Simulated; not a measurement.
# Tm2Se2, PBE: a self-consistent calculation at fixed positions

Program: an electronic-structure code (development build), plane waves with its own PAW datasets. The cell matches entry 1538171 of the Crystallography Open Database, at 1.018 times its volume per atom.

## Input

Lengths are in Å, energies in eV and positions fractional. Keys for the starting density, mixing and convergence are left out.

```yaml
crystal:
  lattice:
    - [0.0, 2.83631708, 2.83631708]
    - [5.67263416, 0.0, 5.67263416]
    - [2.83631708, 2.83631708, 0.0]
  atoms:
    - { symbol: Tm, position: [0.5, 0.25, 0.5] }
    - { symbol: Tm, position: [0.5, 0.75, 0.5] }
    - { symbol: Se, position: [0.0, 0.0, 0.0] }
    - { symbol: Se, position: [0.0, 0.5, 0.0] }
kpoints:
  mp_grid: { grid: [6, 3, 6], shift: [0.0, 0.5, 0.0] }
magnetization:
  spin_polarized: true
scf:
  occupations: { method: cold, width: 0.0164 }
hamiltonian:
  pseudopotentials: { kind: paw }
  xc: pbe
basis:
  ecutwfc: 420
```

## Result

- Free energy: -36768.9074 eV per cell, -9192.2268 eV per atom (its zero depends on the PAW datasets)
- Energy extrapolated to zero smearing: -36768.9074 eV per cell
- Valence electrons: 78
- k-points at the start of the run: 56 (the crystal's symmetry wasn't imposed)
- Spin: collinear
- Total spin moment of the cell: about 2.3 μB

Electrons near each atom are the smooth valence density's integral over a sphere (radii in Å: Tm 1.40, Se 1.40). The spheres may overlap, only waves up to 11 Å⁻¹ are summed, and the values aren't ionic charges. The spin moments are the program's own, from other spheres that don't overlap.

| Atom | Electrons | Spin moment, μB |
|---|---|---|
| Tm 1 | 20.86 | 1.22 |
| Tm 2 | 20.86 | 1.22 |
| Se 3 | 15.20 | 0.00 |
| Se 4 | 15.20 | 0.00 |

Long-wave Fourier components of the smooth valence density, as its integral over the cell times exp(-iG·r), in electrons:

| h k l | d, Å | Re | Im |
|---|---|---|---|
| 0 0 1 | 3.275 | -10.0 | 0.00 |
| 0 2 0 | 3.275 | -10.0 | 0.00 |
| 1 0 0 | 3.275 | -10.0 | 0.00 |
| 1 2 1 | 3.275 | -10.0 | 0.00 |
| 0 2 1 | 2.836 | 51.6 | 0.00 |
| 1 0 1 | 2.836 | 51.6 | 0.00 |
| 1 2 0 | 2.836 | 51.6 | 0.00 |
| 0 2 -1 | 2.006 | 38.9 | 0.00 |
| 1 0 -1 | 2.006 | 38.9 | 0.00 |
| 1 2 2 | 2.006 | 38.9 | 0.00 |
| 1 4 1 | 2.006 | 38.9 | 0.00 |
| 1 -2 0 | 2.006 | 38.9 | 0.00 |
| 2 2 1 | 2.006 | 38.9 | 0.00 |
| 0 2 2 | 1.710 | -6.58 | 0.00 |

This state isn't known to be the ground state. An open f shell has many self-consistent states, and a run often ends in a higher one.
